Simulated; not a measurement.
# Cu2Sc2O4, r2SCAN: a self-consistent calculation at fixed positions

Program: an electronic-structure code (development build), plane waves with its own PAW datasets. The cell matches entry 4000166 of the Crystallography Open Database, at 0.999 times its volume per atom.

## Input

Lengths are in Å, energies in eV and positions fractional. Keys for the starting density, mixing and convergence are left out.

```yaml
crystal:
  lattice:
    - [3.23428548, 0.0, 0.0]
    - [-1.61714274, 2.80097499, 0.0]
    - [0.0, 0.0, 11.41800633]
  atoms:
    - { symbol: Cu, position: [0.3333, 0.6667, 0.25] }
    - { symbol: Cu, position: [0.6666, 0.3333, 0.75] }
    - { symbol: Sc, position: [0.0, 0.0, 0.0] }
    - { symbol: Sc, position: [0.0, 0.0, 0.5] }
    - { symbol: O, position: [0.3333, 0.6667, 0.08984] }
    - { symbol: O, position: [0.6666, 0.3333, 0.58984] }
    - { symbol: O, position: [0.3333, 0.6667, 0.41016] }
    - { symbol: O, position: [0.6667, 0.3334, 0.91016] }
kpoints:
  mp_grid: { grid: [6, 6, 2], shift: [0.0, 0.0, 0.5] }
magnetization:
  spin_polarized: true
scf:
  occupations: { method: gaussian, width: 0.2061 }
hamiltonian:
  pseudopotentials: { kind: paw }
  xc: r2scan
basis:
  ecutwfc: 500
```

## Result

- Free energy: -19828.3482 eV per cell, -2478.5435 eV per atom (its zero depends on the PAW datasets)
- Energy extrapolated to zero smearing: -19828.3482 eV per cell
- Valence electrons: 84
- k-points at the start of the run: 36
- Spin: collinear, with every site's spin moment under 0.01 μB

Electrons near each atom are the smooth valence density's integral over a sphere (radii in Å: Cu 1.40, Sc 1.40, O 0.95). The spheres may overlap, only waves up to 11 Å⁻¹ are summed, and the values aren't ionic charges.

| Atom | Electrons |
|---|---|
| Cu 1 | 19.02 |
| Cu 2 | 19.02 |
| Sc 3 | 9.86 |
| Sc 4 | 9.86 |
| O 5 | 5.80 |
| O 6 | 5.80 |
| O 7 | 5.80 |
| O 8 | 5.80 |

Long-wave Fourier components of the smooth valence density, as its integral over the cell times exp(-iG·r), in electrons:

| h k l | d, Å | Re | Im |
|---|---|---|---|
| 0 0 2 | 5.709 | -7.24 | 0.00 |
| 0 0 4 | 2.854 | 29.6 | 0.00 |
| 0 1 0 | 2.801 | -11.0 | 0.00 |
| 1 0 0 | 2.801 | -11.0 | -0.01 |
| 1 -1 0 | 2.801 | -11.0 | -0.01 |
| 0 1 1 | 2.720 | 31.8 | 0.00 |
| 0 1 -1 | 2.720 | -31.9 | 0.00 |
| 1 0 1 | 2.720 | -31.8 | -0.01 |
| 1 0 -1 | 2.720 | 31.8 | 0.01 |
| 1 -1 1 | 2.720 | 31.8 | 0.01 |
| 1 -1 -1 | 2.720 | -31.8 | -0.01 |
| 0 1 2 | 2.515 | 20.6 | 0.00 |
| 0 1 -2 | 2.515 | 20.6 | 0.00 |
| 1 0 2 | 2.515 | 20.6 | 0.01 |

This state isn't known to be the ground state.
